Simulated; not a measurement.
# Ca2Mn2N4, PBEsol: a self-consistent calculation at fixed positions

Program: an electronic-structure code (development build), plane waves with its own PAW datasets. The cell is a known structure type with other elements put in, at an estimated volume. It was generated, and needn't be a real material.

## Input

Lengths are in Å, energies in eV and positions fractional. Keys for the starting density, mixing and convergence are left out.

```yaml
crystal:
  lattice:
    - [3.88810849, 0.0, 0.0]
    - [0.0, 3.56927612, 0.0]
    - [0.0, 0.0, 7.4502727]
  atoms:
    - { symbol: Ca, position: [0.086, 0.0, 0.849] }
    - { symbol: Ca, position: [0.586, 0.5, 0.151] }
    - { symbol: Mn, position: [0.082, 0.0, 0.41], spin: 4.5, spin_axis: [-0.75859, 0.63077, -0.1633] }
    - { symbol: Mn, position: [0.582, 0.5, 0.59], spin: 4.5, spin_axis: [0.91734, -0.30112, -0.26042] }
    - { symbol: "N", position: [0.5884, 0.0, 0.4726] }
    - { symbol: "N", position: [0.0884, 0.5, 0.5274] }
    - { symbol: "N", position: [0.1197, 0.0, 0.1627] }
    - { symbol: "N", position: [0.6197, 0.5, 0.8373] }
kpoints:
  mp_grid: { grid: [5, 5, 3], shift: [0.0, 0.5, 0.0] }
magnetization:
  noncollinear: true
  spin_orbit: false
scf:
  occupations: { method: cold, width: 0.0234 }
hamiltonian:
  pseudopotentials: { kind: paw }
  xc: pbesol
basis:
  ecutwfc: 420
```

## Result

- Free energy: -12844.2104 eV per cell, -1605.5263 eV per atom (its zero depends on the PAW datasets)
- Energy extrapolated to zero smearing: -12844.2101 eV per cell
- Valence electrons: 70
- k-points at the start of the run: 18
- Spin: spinor wavefunctions
- Total spin moment of the cell: about (0.0, 0.0, 0.0) μB

Electrons near each atom are the smooth valence density's integral over a sphere (radii in Å: Ca 1.40, Mn 1.40, N 1.02). The spheres may overlap, only waves up to 11 Å⁻¹ are summed, and the values aren't ionic charges. The spin moments are the program's own, under a smooth weight round each atom that overlaps its neighbours', so an atom can show some of a neighbour's spin and they needn't add up to the total.

| Atom | Electrons | Spin moment (x, y, z), μB |
|---|---|---|
| Ca 1 | 8.55 | 0.01, -0.01, 0.00 |
| Ca 2 | 8.55 | -0.01, 0.01, 0.00 |
| Mn 3 | 15.44 | -1.88, 1.05, 0.11 |
| Mn 4 | 15.44 | 1.89, -1.05, -0.11 |
| N 5 | 4.88 | -0.03, 0.01, 0.00 |
| N 6 | 4.88 | 0.03, -0.01, 0.00 |
| N 7 | 4.76 | -0.20, 0.11, 0.01 |
| N 8 | 4.76 | 0.20, -0.11, -0.01 |

Long-wave Fourier components of the smooth valence density, as its integral over the cell times exp(-iG·r), in electrons:

| h k l | d, Å | Re | Im |
|---|---|---|---|
| 0 0 1 | 7.450 | -17.5 | 0.00 |
| 0 0 2 | 3.725 | 9.28 | 0.00 |
| 1 0 1 | 3.447 | -4.45 | -5.35 |
| 1 0 -1 | 3.447 | 4.45 | 5.35 |
| 0 1 1 | 3.219 | 0.00 | -9.32 |
| 0 1 -1 | 3.219 | 0.00 | 9.32 |
| 1 0 2 | 2.690 | 8.65 | 17.6 |
| 1 0 -2 | 2.690 | -8.65 | -17.6 |
| 1 1 0 | 2.629 | 24.3 | -15.4 |
| 1 -1 0 | 2.629 | 24.3 | -15.4 |
| 0 1 2 | 2.577 | 0.00 | 22.9 |
| 0 1 -2 | 2.577 | 0.00 | -22.9 |
| 0 0 3 | 2.483 | -17.4 | 0.00 |
| 1 1 1 | 2.479 | -1.69 | -0.27 |

This state isn't known to be the ground state.
